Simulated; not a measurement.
# Au8Pr4, PBE: a self-consistent calculation at fixed positions

Program: an electronic-structure code (development build), plane waves with its own PAW datasets. The cell matches entry 1510458 of the Crystallography Open Database, at 1.018 times its volume per atom.

## Input

Lengths are in Å, energies in eV and positions fractional. Keys for the starting density, mixing and convergence are left out.

```yaml
crystal:
  lattice:
    - [0.0, 0.0, 8.22773459]
    - [4.70041281, 0.0, 0.0]
    - [0.0, 7.08281383, 0.0]
  atoms:
    - { symbol: Au, position: [0.165, 0.0, 0.051] }
    - { symbol: Au, position: [0.665, 0.5, 0.551] }
    - { symbol: Au, position: [0.165, 0.0, 0.449] }
    - { symbol: Au, position: [0.665, 0.5, 0.949] }
    - { symbol: Au, position: [0.335, 0.5, 0.449] }
    - { symbol: Au, position: [0.835, 0.0, 0.949] }
    - { symbol: Au, position: [0.335, 0.5, 0.051] }
    - { symbol: Au, position: [0.835, 0.0, 0.551] }
    - { symbol: Pr, position: [0.038, 0.5, 0.75] }
    - { symbol: Pr, position: [0.538, 0.0, 0.25] }
    - { symbol: Pr, position: [0.462, 0.0, 0.75] }
    - { symbol: Pr, position: [0.962, 0.5, 0.25] }
kpoints:
  mp_grid: { grid: [3, 4, 3], shift: [0.5, 0.0, 0.5] }
magnetization:
  spin_polarized: true
scf:
  occupations: { method: fermi_dirac, width: 0.0427 }
hamiltonian:
  pseudopotentials: { kind: paw }
  xc: pbe
basis:
  ecutwfc: 420
```

## Result

- Free energy: -132941.6063 eV per cell, -11078.4672 eV per atom (its zero depends on the PAW datasets)
- Energy extrapolated to zero smearing: -132941.5094 eV per cell
- Valence electrons: 204
- k-points at the start of the run: 19 (the crystal's symmetry wasn't imposed)
- Spin: collinear

Electrons near each atom are the smooth valence density's integral over a sphere (radii in Å: Au 1.40, Pr 1.40). The spheres may overlap, only waves up to 11 Å⁻¹ are summed, and the values aren't ionic charges. The spin moments are the program's own, from other spheres that don't overlap.

| Atom | Electrons | Spin moment, μB |
|---|---|---|
| Au 1 | 17.94 | 0.00 |
| Au 2 | 17.94 | 0.00 |
| Au 3 | 17.94 | 0.00 |
| Au 4 | 17.94 | 0.00 |
| Au 5 | 17.94 | 0.00 |
| Au 6 | 17.94 | 0.00 |
| Au 7 | 17.94 | 0.00 |
| Au 8 | 17.94 | 0.00 |
| Pr 9 | 10.41 | 2.29 |
| Pr 10 | 10.41 | 2.29 |
| Pr 11 | 10.41 | 2.29 |
| Pr 12 | 10.41 | 2.29 |

Long-wave Fourier components of the smooth valence density, as its integral over the cell times exp(-iG·r), in electrons:

| h k l | d, Å | Re | Im |
|---|---|---|---|
| 1 0 1 | 5.368 | -26.0 | 0.00 |
| 1 0 -1 | 5.368 | 26.1 | 0.00 |
| 2 0 0 | 4.114 | -27.6 | 0.00 |
| 1 1 0 | 4.081 | 28.3 | 0.00 |
| 1 -1 0 | 4.081 | 28.3 | 0.00 |
| 0 1 1 | 3.916 | -0.02 | 0.00 |
| 0 1 -1 | 3.916 | -0.02 | 0.00 |
| 0 0 2 | 3.541 | 58.0 | 0.00 |
| 2 1 1 | 2.837 | -33.9 | 0.00 |
| 2 1 -1 | 2.837 | 33.9 | 0.00 |
| 2 -1 1 | 2.837 | -33.9 | 0.00 |
| 2 -1 -1 | 2.837 | 33.9 | 0.00 |
| 2 0 2 | 2.684 | -49.4 | 0.00 |
| 2 0 -2 | 2.684 | -49.4 | 0.00 |

This state isn't known to be the ground state. An open f shell has many self-consistent states, and a run often ends in a higher one.
